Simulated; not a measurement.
# LuTa2B2, PBE: a self-consistent calculation at fixed positions

Program: an electronic-structure code (development build), plane waves with its own PAW datasets. The cell is a known structure type with other elements put in, at an estimated volume. It was generated, and needn't be a real material.

## Input

Lengths are in Å, energies in eV and positions fractional. Keys for the starting density, mixing and convergence are left out.

```yaml
crystal:
  lattice:
    - [0.0, 0.0, 3.434107]
    - [3.817475, -2.456791, 1.717054]
    - [3.817475, 2.456791, -1.717054]
  atoms:
    - { symbol: Lu, position: [0.0, 0.0, 0.0] }
    - { symbol: Ta, position: [0.5, 0.7, 0.7] }
    - { symbol: Ta, position: [0.5, 0.3, 0.3] }
    - { symbol: B, position: [0.8, 0.7, 0.3] }
    - { symbol: B, position: [0.2, 0.3, 0.7] }
kpoints:
  mp_grid: { grid: [6, 4, 4], shift: [0.0, 0.5, 0.5] }
magnetization:
  spin_polarized: false
scf:
  occupations: { method: methfessel_paxton, width: 0.016 }
  lower_state_search: "off"
hamiltonian:
  pseudopotentials: { kind: paw }
  xc: pbe
basis:
  ecutwfc: 420
```

## Result

- Free energy: -34908.0651 eV per cell, -6981.6130 eV per atom (its zero depends on the PAW datasets)
- Energy extrapolated to zero smearing: -34908.0651 eV per cell
- Valence electrons: 57
- k-points at the start of the run: 32
- Spin: not polarised

Electrons near each atom are the smooth valence density's integral over a sphere (radii in Å: Lu 1.40, Ta 1.40, B 1.15). The spheres may overlap, only waves up to 11 Å⁻¹ are summed, and the values aren't ionic charges.

| Atom | Electrons |
|---|---|
| Lu 1 | 23.89 |
| Ta 2 | 11.32 |
| Ta 3 | 11.32 |
| B 4 | 3.05 |
| B 5 | 3.05 |

Long-wave Fourier components of the smooth valence density, as its integral over the cell times exp(-iG·r), in electrons:

| h k l | d, Å | Re | Im |
|---|---|---|---|
| 0 0 1 | 4.132 | 13.5 | 0.00 |
| 0 1 0 | 4.132 | 13.5 | 0.00 |
| 0 1 1 | 3.817 | 9.94 | 0.00 |
| 1 0 -1 | 3.132 | 19.0 | 0.00 |
| 1 1 0 | 3.132 | 19.0 | 0.00 |
| 1 0 0 | 2.815 | 5.21 | 0.00 |
| 1 1 -1 | 2.815 | 5.22 | 0.00 |
| 0 1 -1 | 2.457 | 23.2 | 0.00 |
| 1 0 -2 | 2.265 | 21.5 | 0.00 |
| 1 1 1 | 2.265 | 21.5 | 0.00 |
| 1 -1 -1 | 2.265 | 21.5 | 0.00 |
| 1 2 0 | 2.265 | 21.5 | 0.00 |
| 0 1 2 | 2.260 | 20.6 | 0.00 |
| 0 2 1 | 2.260 | 20.6 | 0.00 |

This state isn't known to be the ground state.
